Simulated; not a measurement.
# Pt3Se4Rb2, PBE: a self-consistent calculation at fixed positions

Program: an electronic-structure code (development build), plane waves with its own PAW datasets. The cell is a known structure type with other elements put in, at an estimated volume. It was generated, and needn't be a real material.

## Input

Lengths are in Å, energies in eV and positions fractional. Keys for the starting density, mixing and convergence are left out.

```yaml
crystal:
  lattice:
    - [-5.626396, 0.0, 3.310559]
    - [5.626396, 0.0, 3.310559]
    - [0.0, 7.045947, 3.310559]
  atoms:
    - { symbol: Pt, position: [0.0, 0.0, 0.0] }
    - { symbol: Se, position: [0.719, 0.049, 0.232] }
    - { symbol: Se, position: [0.281, 0.951, 0.768] }
    - { symbol: Se, position: [0.951, 0.281, 0.768] }
    - { symbol: Se, position: [0.049, 0.719, 0.232] }
    - { symbol: Pt, position: [0.0, 0.5, 0.0] }
    - { symbol: Pt, position: [0.5, 0.0, 0.0] }
    - { symbol: Rb, position: [0.658, 0.658, 0.684] }
    - { symbol: Rb, position: [0.342, 0.342, 0.316] }
kpoints:
  mp_grid: { grid: [4, 4, 3], shift: [0.0, 0.0, 0.0] }
magnetization:
  spin_polarized: false
scf:
  occupations: { method: fermi_dirac }
  lower_state_search: "off"
hamiltonian:
  pseudopotentials: { kind: paw }
  xc: pbe
basis:
  ecutwfc: 420
```

## Result

- Free energy: -65986.1143 eV per cell, -7331.7905 eV per atom (its zero depends on the PAW datasets)
- Energy extrapolated to zero smearing: -65986.1125 eV per cell
- Valence electrons: 136
- k-points at the start of the run: 17
- Spin: not polarised

Electrons near each atom are the smooth valence density's integral over a sphere (radii in Å: Pt 1.40, Se 1.40, Rb 1.40). The spheres may overlap, only waves up to 11 Å⁻¹ are summed, and the values aren't ionic charges.

| Atom | Electrons |
|---|---|
| Pt 1 | 17.10 |
| Se 2 | 15.14 |
| Se 3 | 15.14 |
| Se 4 | 15.14 |
| Se 5 | 15.14 |
| Pt 6 | 17.00 |
| Pt 7 | 17.00 |
| Rb 8 | 7.45 |
| Rb 9 | 7.45 |

Long-wave Fourier components of the smooth valence density, as its integral over the cell times exp(-iG·r), in electrons:

| h k l | d, Å | Re | Im |
|---|---|---|---|
| 0 0 1 | 7.046 | 49.7 | 0.00 |
| 1 -1 0 | 5.626 | -29.1 | 0.00 |
| 0 1 0 | 5.289 | 29.0 | 0.00 |
| 0 1 1 | 5.289 | 29.0 | 0.00 |
| 1 0 0 | 5.289 | 29.0 | 0.00 |
| 1 0 1 | 5.289 | 29.0 | 0.00 |
| 1 -1 1 | 4.397 | -21.5 | 0.00 |
| 1 -1 -1 | 4.397 | -21.5 | 0.00 |
| 0 1 2 | 3.627 | 8.35 | 0.00 |
| 0 1 -1 | 3.627 | 8.35 | 0.00 |
| 1 0 2 | 3.627 | 8.35 | 0.00 |
| 1 0 -1 | 3.627 | 8.35 | 0.00 |
| 0 0 2 | 3.523 | -16.1 | 0.00 |
| 1 1 1 | 3.311 | 43.5 | 0.00 |

This state isn't known to be the ground state.
